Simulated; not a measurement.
# F8Li4Cs4, r2SCAN: a self-consistent calculation at fixed positions

Program: an electronic-structure code (development build), plane waves with its own PAW datasets. The cell is strained, with displaced atoms. It was generated, and needn't be a real material.

## Input

Lengths are in Å, energies in eV and positions fractional. Keys for the starting density, mixing and convergence are left out.

```yaml
crystal:
  lattice:
    - [6.043792, -0.224138, -0.084435]
    - [3.238948, -5.701711, -0.187322]
    - [0.2312, -0.208236, -8.041177]
  atoms:
    - { symbol: F, position: [0.656607, 0.679266, 0.745543] }
    - { symbol: F, position: [0.347398, 0.330604, 0.244709] }
    - { symbol: Li, position: [0.453756, 0.585714, 0.641126] }
    - { symbol: Li, position: [0.961814, 0.580315, 0.861277] }
    - { symbol: Li, position: [0.538874, 0.41437, 0.362917] }
    - { symbol: Li, position: [0.03642, 0.429744, 0.139026] }
    - { symbol: Cs, position: [0.660226, 0.182565, 0.922843] }
    - { symbol: Cs, position: [0.168093, 0.176411, 0.571544] }
    - { symbol: Cs, position: [0.346673, 0.819837, 0.068857] }
    - { symbol: Cs, position: [0.847106, 0.819801, 0.419904] }
    - { symbol: F, position: [0.157696, 0.70238, 0.749155] }
    - { symbol: F, position: [0.845302, 0.306528, 0.246997] }
    - { symbol: F, position: [0.591619, 0.297243, 0.575476] }
    - { symbol: F, position: [0.114937, 0.290644, 0.925053] }
    - { symbol: F, position: [0.407063, 0.703321, 0.4211] }
    - { symbol: F, position: [0.892085, 0.699705, 0.076371] }
kpoints:
  mp_grid: { grid: [4, 3, 3], shift: [0.5, 0.0, 0.0] }
magnetization:
  spin_polarized: false
scf:
  occupations: { method: fermi_dirac }
  lower_state_search: "off"
hamiltonian:
  pseudopotentials: { kind: paw }
  xc: r2scan
basis:
  ecutwfc: 500
```

## Result

- Free energy: -30066.6681 eV per cell, -1879.1668 eV per atom (its zero depends on the PAW datasets)
- Energy extrapolated to zero smearing: -30066.6681 eV per cell
- Valence electrons: 104
- k-points at the start of the run: 18
- Spin: not polarised

Electrons near each atom are the smooth valence density's integral over a sphere (radii in Å: F 0.96, Li 1.40, Cs 1.40). The spheres may overlap, only waves up to 11 Å⁻¹ are summed, and the values aren't ionic charges.

| Atom | Electrons |
|---|---|
| F 1 | 6.73 |
| F 2 | 6.74 |
| Li 3 | 4.89 |
| Li 4 | 4.65 |
| Li 5 | 4.92 |
| Li 6 | 5.28 |
| Cs 7 | 6.71 |
| Cs 8 | 6.70 |
| Cs 9 | 6.71 |
| Cs 10 | 6.70 |
| F 11 | 6.74 |
| F 12 | 6.73 |
| F 13 | 6.77 |
| F 14 | 6.77 |
| F 15 | 6.77 |
| F 16 | 6.79 |

Long-wave Fourier components of the smooth valence density, as its integral over the cell times exp(-iG·r), in electrons:

| h k l | d, Å | Re | Im |
|---|---|---|---|
| 0 0 1 | 8.030 | 0.32 | -0.17 |
| 0 1 0 | 5.573 | -16.0 | 0.36 |
| 1 1 0 | 5.473 | 0.86 | 0.15 |
| 1 0 0 | 5.144 | -1.28 | -0.49 |
| 0 1 1 | 4.689 | -7.09 | 0.65 |
| 1 1 1 | 4.655 | -13.1 | -0.10 |
| 0 1 -1 | 4.475 | 6.89 | -1.28 |
| 1 1 -1 | 4.400 | -14.8 | -0.40 |
| 1 0 1 | 4.353 | 14.8 | -0.39 |
| 1 0 -1 | 4.310 | 13.1 | 0.40 |
| 0 0 2 | 4.015 | -1.11 | -0.39 |
| 0 1 2 | 3.337 | 10.1 | 0.16 |
| 1 1 2 | 3.335 | -2.47 | 0.30 |
| 1 2 0 | 3.272 | 1.98 | -0.59 |

This state isn't known to be the ground state.
